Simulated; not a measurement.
# C3NH7, revPBE: a self-consistent calculation at fixed positions

Program: an electronic-structure code (development build), plane waves with its own PAW datasets. The system is an isolated atom, molecule or cluster in a periodic box.

## Input

Lengths are in Å, energies in eV and positions fractional. Keys for the starting density, mixing and convergence are left out.

```yaml
crystal:
  lattice:
    - [14.347848, 0.0, 0.0]
    - [0.0, 13.054849, 0.0]
    - [0.0, 0.0, 13.378876]
  atoms:
    - { symbol: C, position: [0.409976954, 0.446369931, 0.432567669] }
    - { symbol: "N", position: [0.429848111, 0.46409581, 0.50953467] }
    - { symbol: C, position: [0.508227424, 0.531066649, 0.540721479] }
    - { symbol: C, position: [0.600246305, 0.48674858, 0.514562874] }
    - { symbol: H, position: [0.446965834, 0.481627977, 0.379486361] }
    - { symbol: H, position: [0.353858011, 0.388905355, 0.416896162] }
    - { symbol: H, position: [0.491165064, 0.611094645, 0.492779398] }
    - { symbol: H, position: [0.498497863, 0.555563627, 0.620513639] }
    - { symbol: H, position: [0.646141989, 0.543074454, 0.533623413] }
    - { symbol: H, position: [0.600897164, 0.473013565, 0.442878207] }
    - { symbol: H, position: [0.610200301, 0.423247711, 0.564832562] }
kpoints:
  mp_grid: { grid: [1, 1, 1], shift: [0.0, 0.0, 0.0] }
magnetization:
  spin_polarized: false
scf:
  occupations: { method: fixed }
  lower_state_search: "off"
hamiltonian:
  pseudopotentials: { kind: paw }
  xc: revpbe
basis:
  ecutwfc: 420
```

## Result

- Free energy: -1250.6584 eV per cell, -113.6962 eV per atom (its zero depends on the PAW datasets)
- Valence electrons: 24
- k-points at the start of the run: 1
- Spin: not polarised

Electrons near each atom are the smooth valence density's integral over a sphere (radii in Å: C 1.06, N 1.02, H 0.66). The spheres may overlap, only waves up to 11 Å⁻¹ are summed, and the values aren't ionic charges.

| Atom | Electrons |
|---|---|
| C 1 | 5.53 |
| N 2 | 5.82 |
| C 3 | 4.56 |
| C 4 | 4.93 |
| H 5 | 1.01 |
| H 6 | 0.85 |
| H 7 | 0.74 |
| H 8 | 0.85 |
| H 9 | 0.98 |
| H 10 | 1.04 |
| H 11 | 0.89 |

Long-wave Fourier components of the smooth valence density, as its integral over the cell times exp(-iG·r), in electrons:

| h k l | d, Å | Re | Im |
|---|---|---|---|
| 1 0 0 | 14.348 | -20.4 | -0.95 |
| 0 0 1 | 13.379 | -22.1 | -0.19 |
| 0 1 0 | 13.055 | -22.3 | -2.13 |
| 1 0 1 | 9.785 | 17.1 | 0.59 |
| 1 0 -1 | 9.785 | 20.5 | 0.73 |
| 1 1 0 | 9.656 | 17.6 | 2.13 |
| 1 -1 0 | 9.656 | 20.3 | -0.76 |
| 0 1 1 | 9.344 | 19.5 | 2.01 |
| 0 1 -1 | 9.344 | 21.6 | 1.83 |
| 1 1 1 | 7.830 | -13.9 | -1.11 |
| 1 1 -1 | 7.830 | -18.7 | -2.39 |
| 1 -1 1 | 7.830 | -18.0 | 0.48 |
| 1 -1 -1 | 7.830 | -19.2 | 1.28 |
| 2 0 0 | 7.174 | 11.7 | 2.06 |

This state isn't known to be the ground state.
